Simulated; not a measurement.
# Be2Te2, PBE: a self-consistent calculation at fixed positions

Program: an electronic-structure code (development build), plane waves with its own PAW datasets. The cell is strained, with displaced atoms. It was generated, and needn't be a real material.

## Input

Lengths are in Å, energies in eV and positions fractional. Keys for the starting density, mixing and convergence are left out.

```yaml
crystal:
  lattice:
    - [-2.867116, 5.550282, 2.733313]
    - [2.875804, -0.055289, 2.852579]
    - [2.808172, 2.739497, 0.012344]
  atoms:
    - { symbol: Be, position: [0.994798, 0.880185, 0.979117] }
    - { symbol: Be, position: [0.444918, 0.543654, 0.991687] }
    - { symbol: Te, position: [0.128355, 0.454912, 0.13256] }
    - { symbol: Te, position: [0.621688, 0.881888, 0.210112] }
kpoints:
  mp_grid: { grid: [3, 5, 6], shift: [0.5, 0.5, 0.5] }
magnetization:
  spin_polarized: false
scf:
  occupations: { method: fermi_dirac }
  lower_state_search: "off"
hamiltonian:
  pseudopotentials: { kind: paw }
  xc: pbe
basis:
  ecutwfc: 420
```

## Result

- Free energy: -14143.9642 eV per cell, -3535.9910 eV per atom (its zero depends on the PAW datasets)
- Energy extrapolated to zero smearing: -14143.9639 eV per cell
- Valence electrons: 36
- k-points at the start of the run: 45
- Spin: not polarised

Electrons near each atom are the smooth valence density's integral over a sphere (radii in Å: Be 1.31, Te 1.40). The spheres may overlap, only waves up to 11 Å⁻¹ are summed, and the values aren't ionic charges.

| Atom | Electrons |
|---|---|
| Be 1 | 2.42 |
| Be 2 | 2.17 |
| Te 3 | 14.59 |
| Te 4 | 14.23 |

Long-wave Fourier components of the smooth valence density, as its integral over the cell times exp(-iG·r), in electrons:

| h k l | d, Å | Re | Im |
|---|---|---|---|
| 1 0 0 | 6.443 | -0.38 | -0.84 |
| 0 1 0 | 3.440 | -2.64 | 4.93 |
| 0 1 1 | 3.410 | -0.41 | 0.51 |
| 1 0 1 | 3.341 | 4.38 | -1.53 |
| 1 -1 0 | 3.313 | -4.37 | 19.2 |
| 1 1 1 | 3.227 | -3.34 | 20.1 |
| 2 0 0 | 3.222 | 1.16 | -19.6 |
| 0 0 1 | 3.210 | 10.5 | -16.9 |
| 1 -1 -1 | 2.839 | -16.8 | 3.85 |
| 1 1 0 | 2.816 | -15.8 | 5.04 |
| 2 0 1 | 2.770 | -14.4 | -7.78 |
| 2 -1 0 | 2.619 | -2.67 | 0.96 |
| 1 0 -1 | 2.559 | 1.29 | -4.15 |
| 2 1 1 | 2.546 | 0.33 | -0.02 |

This state isn't known to be the ground state.
